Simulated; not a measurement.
# F6TiRb2Cs, a composed functional: a self-consistent calculation at fixed positions

Program: an electronic-structure code (development build), plane waves with its own PAW datasets. The cell is a known structure type with other elements put in, then strained and with its atoms displaced. It was generated, and needn't be a real material.

## Input

Lengths are in Å, energies in eV and positions fractional. Keys for the starting density, mixing and convergence are left out.

```yaml
crystal:
  lattice:
    - [-0.140548, 4.533752, 4.451892]
    - [4.252036, -0.033121, 4.344465]
    - [4.250183, 4.424472, -0.031268]
  atoms:
    - { symbol: F, position: [0.768153, 0.231112, 0.2138] }
    - { symbol: F, position: [0.224998, 0.785893, 0.216643] }
    - { symbol: F, position: [0.225876, 0.768891, 0.783621] }
    - { symbol: F, position: [0.777656, 0.22578, 0.788324] }
    - { symbol: F, position: [0.223915, 0.218896, 0.795526] }
    - { symbol: F, position: [0.778063, 0.77678, 0.236113] }
    - { symbol: Ti, position: [0.016608, 0.992369, 0.005382] }
    - { symbol: Rb, position: [0.23592, 0.26345, 0.258535] }
    - { symbol: Rb, position: [0.752507, 0.750848, 0.758314] }
    - { symbol: Cs, position: [0.501929, 0.492276, 0.4951] }
kpoints:
  mp_grid: { grid: [2, 2, 2], shift: [0, 0, 0] }
magnetization:
  spin_polarized: false
scf:
  occupations: { method: gaussian, width: 0.0339 }
hamiltonian:
  pseudopotentials: { kind: paw }
  xc:
    exchange: pbe
    correlation: pbe
    exx: [{ coeff: 0.207, omega: 1.045 }, { coeff: 0.097 }]
basis:
  ecutwfc: 420
```

## Result

The hybrid ran on the mesh above. Its free energy and density were then corrected to a 4×4×4 mesh, by adding the change that a PBE run showed between the two meshes.

- Free energy: -19571.1490 eV per cell, -1957.1149 eV per atom (its zero depends on the PAW datasets)
- Valence electrons: 81
- k-points at the start of the run: 8
- Spin: not polarised

Electrons near each atom are the smooth valence density's integral over a sphere (radii in Å: F 0.96, Ti 1.40, Rb 1.40, Cs 1.40). The spheres may overlap, only waves up to 11 Å⁻¹ are summed, and the values aren't ionic charges.

| Atom | Electrons |
|---|---|
| F 1 | 6.79 |
| F 2 | 6.79 |
| F 3 | 6.78 |
| F 4 | 6.75 |
| F 5 | 6.79 |
| F 6 | 6.76 |
| Ti 7 | 11.84 |
| Rb 8 | 7.45 |
| Rb 9 | 7.45 |
| Cs 10 | 6.94 |

Long-wave Fourier components of the smooth valence density, as its integral over the cell times exp(-iG·r), in electrons:

| h k l | d, Å | Re | Im |
|---|---|---|---|
| 1 0 0 | 5.229 | 10.3 | -0.82 |
| 0 0 1 | 5.061 | 11.7 | -0.75 |
| 0 1 0 | 5.061 | 9.42 | 0.10 |
| 1 1 1 | 5.008 | 10.8 | -1.47 |
| 1 0 1 | 4.493 | 16.0 | -1.65 |
| 1 1 0 | 4.412 | 15.9 | -0.62 |
| 0 1 1 | 4.318 | 15.9 | -0.17 |
| 2 1 1 | 3.174 | 9.65 | 0.85 |
| 1 -1 0 | 3.164 | 9.39 | -1.36 |
| 1 0 -1 | 3.135 | 9.63 | -0.90 |
| 0 1 -1 | 3.123 | 9.81 | -0.34 |
| 1 1 2 | 3.065 | 9.51 | -3.28 |
| 1 2 1 | 3.039 | 8.88 | -1.39 |
| 2 0 1 | 2.740 | -0.15 | -1.66 |

This state isn't known to be the ground state.
